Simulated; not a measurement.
# AgSbLi2, a composed functional: a self-consistent calculation at fixed positions

Program: an electronic-structure code (development build), plane waves with its own PAW datasets. The cell is strained, with displaced atoms. It was generated, and needn't be a real material.

## Input

Lengths are in Å, energies in eV and positions fractional. Keys for the starting density, mixing and convergence are left out.

```yaml
crystal:
  lattice:
    - [-0.013868, 3.381168, 3.4035]
    - [3.351104, 0.007653, 3.381979]
    - [3.369562, 3.378105, -0.010806]
  atoms:
    - { symbol: Ag, position: [0.736226, 0.766652, 0.757136] }
    - { symbol: Sb, position: [0.006004, 0.990628, 0.011855] }
    - { symbol: Li, position: [0.272517, 0.238522, 0.24766] }
    - { symbol: Li, position: [0.50317, 0.503165, 0.489181] }
kpoints:
  mp_grid: { grid: [5, 5, 5], shift: [0.5, 0.5, 0.0] }
magnetization:
  spin_polarized: false
scf:
  occupations: { method: fermi_dirac }
  lower_state_search: "off"
hamiltonian:
  pseudopotentials: { kind: paw }
  xc:
    exchange: { pbe: { weight: 1.0, kappa: 0.484, mu: 0.1125 } }
    correlation: pbe
basis:
  ecutwfc: 420
```

## Result

- Free energy: -14292.1744 eV per cell, -3573.0436 eV per atom (its zero depends on the PAW datasets)
- Energy extrapolated to zero smearing: -14292.1728 eV per cell
- Valence electrons: 40
- k-points at the start of the run: 63
- Spin: not polarised

Electrons near each atom are the smooth valence density's integral over a sphere (radii in Å: Ag 1.40, Sb 1.40, Li 1.40). The spheres may overlap, only waves up to 11 Å⁻¹ are summed, and the values aren't ionic charges.

| Atom | Electrons |
|---|---|
| Ag 1 | 18.03 |
| Sb 2 | 13.12 |
| Li 3 | 2.61 |
| Li 4 | 2.53 |

Long-wave Fourier components of the smooth valence density, as the integral over the cell of the density times exp(-iG·r), in electrons:

| h k l | d, Å | Re | Im |
|---|---|---|---|
| 1 0 0 | 3.918 | 7.08 | 12.3 |
| 0 0 1 | 3.913 | 9.33 | 11.7 |
| 1 1 1 | 3.897 | 7.80 | -13.3 |
| 0 1 0 | 3.885 | 10.3 | 13.2 |
| 1 1 0 | 3.398 | -3.92 | 0.52 |
| 1 0 1 | 3.376 | -3.95 | -1.32 |
| 0 1 1 | 3.367 | -3.76 | 1.81 |
| 1 0 -1 | 2.403 | 20.6 | 1.23 |
| 2 1 1 | 2.399 | 20.6 | -0.70 |
| 0 1 -1 | 2.391 | 20.5 | 0.27 |
| 1 1 2 | 2.386 | 20.4 | -1.91 |
| 1 -1 0 | 2.382 | 20.3 | 0.94 |
| 1 2 1 | 2.380 | 20.4 | -1.64 |
| 2 1 0 | 2.053 | 5.40 | -7.13 |

This state isn't known to be the ground state.
